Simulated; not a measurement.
# Hf, PBE: a self-consistent calculation at fixed positions

Program: an electronic-structure code (development build), plane waves with its own PAW datasets. The system is an isolated atom, molecule or cluster in a periodic box.

## Input

Lengths are in Å, energies in eV and positions fractional. Keys for the starting density, mixing and convergence are left out.

```yaml
crystal:
  lattice:
    - [7.698712, 0.0, 0.0]
    - [0.0, 8.040522, 0.0]
    - [0.0, 0.0, 8.009317]
  atoms:
    - { symbol: Hf, position: [0.5, 0.5, 0.5], spin: 2.0 }
kpoints:
  mp_grid: { grid: [1, 1, 1], shift: [0.0, 0.0, 0.0] }
magnetization:
  spin_polarized: true
scf:
  occupations: { method: gaussian, width: 0.0126 }
hamiltonian:
  pseudopotentials: { kind: paw }
  xc: pbe
basis:
  ecutwfc: 420
```

## Result

- Free energy: -15715.1184 eV per cell, -15715.1184 eV per atom (its zero depends on the PAW datasets)
- Energy extrapolated to zero smearing: -15715.1184 eV per cell
- Valence electrons: 26
- k-points at the start of the run: 1
- Spin: collinear
- Total spin moment of the cell: about 2.0 μB

Electrons near each atom are the smooth valence density's integral over a sphere (radii in Å: Hf 1.40). The spheres may overlap, only waves up to 11 Å⁻¹ are summed, and the values aren't ionic charges. The spin moments are the program's own, from other spheres that don't overlap.

| Atom | Electrons | Spin moment, μB |
|---|---|---|
| Hf 1 | 23.67 | 1.99 |

Long-wave Fourier components of the smooth valence density, as its integral over the cell times exp(-iG·r), in electrons:

| h k l | d, Å | Re | Im |
|---|---|---|---|
| 0 1 0 | 8.040 | -24.1 | 0.00 |
| 0 0 1 | 8.009 | -24.1 | 0.00 |
| 1 0 0 | 7.699 | -24.0 | 0.00 |
| 0 1 1 | 5.674 | 22.6 | 0.00 |
| 0 1 -1 | 5.674 | 22.6 | 0.00 |
| 1 1 0 | 5.561 | 22.5 | 0.00 |
| 1 -1 0 | 5.561 | 22.5 | 0.00 |
| 1 0 1 | 5.550 | 22.5 | 0.00 |
| 1 0 -1 | 5.550 | 22.5 | 0.00 |
| 1 1 1 | 4.568 | -21.2 | 0.00 |
| 1 1 -1 | 4.568 | -21.2 | 0.00 |
| 1 -1 1 | 4.568 | -21.2 | 0.00 |
| 1 -1 -1 | 4.568 | -21.2 | 0.00 |
| 0 2 0 | 4.020 | 20.3 | 0.00 |

This state isn't known to be the ground state.
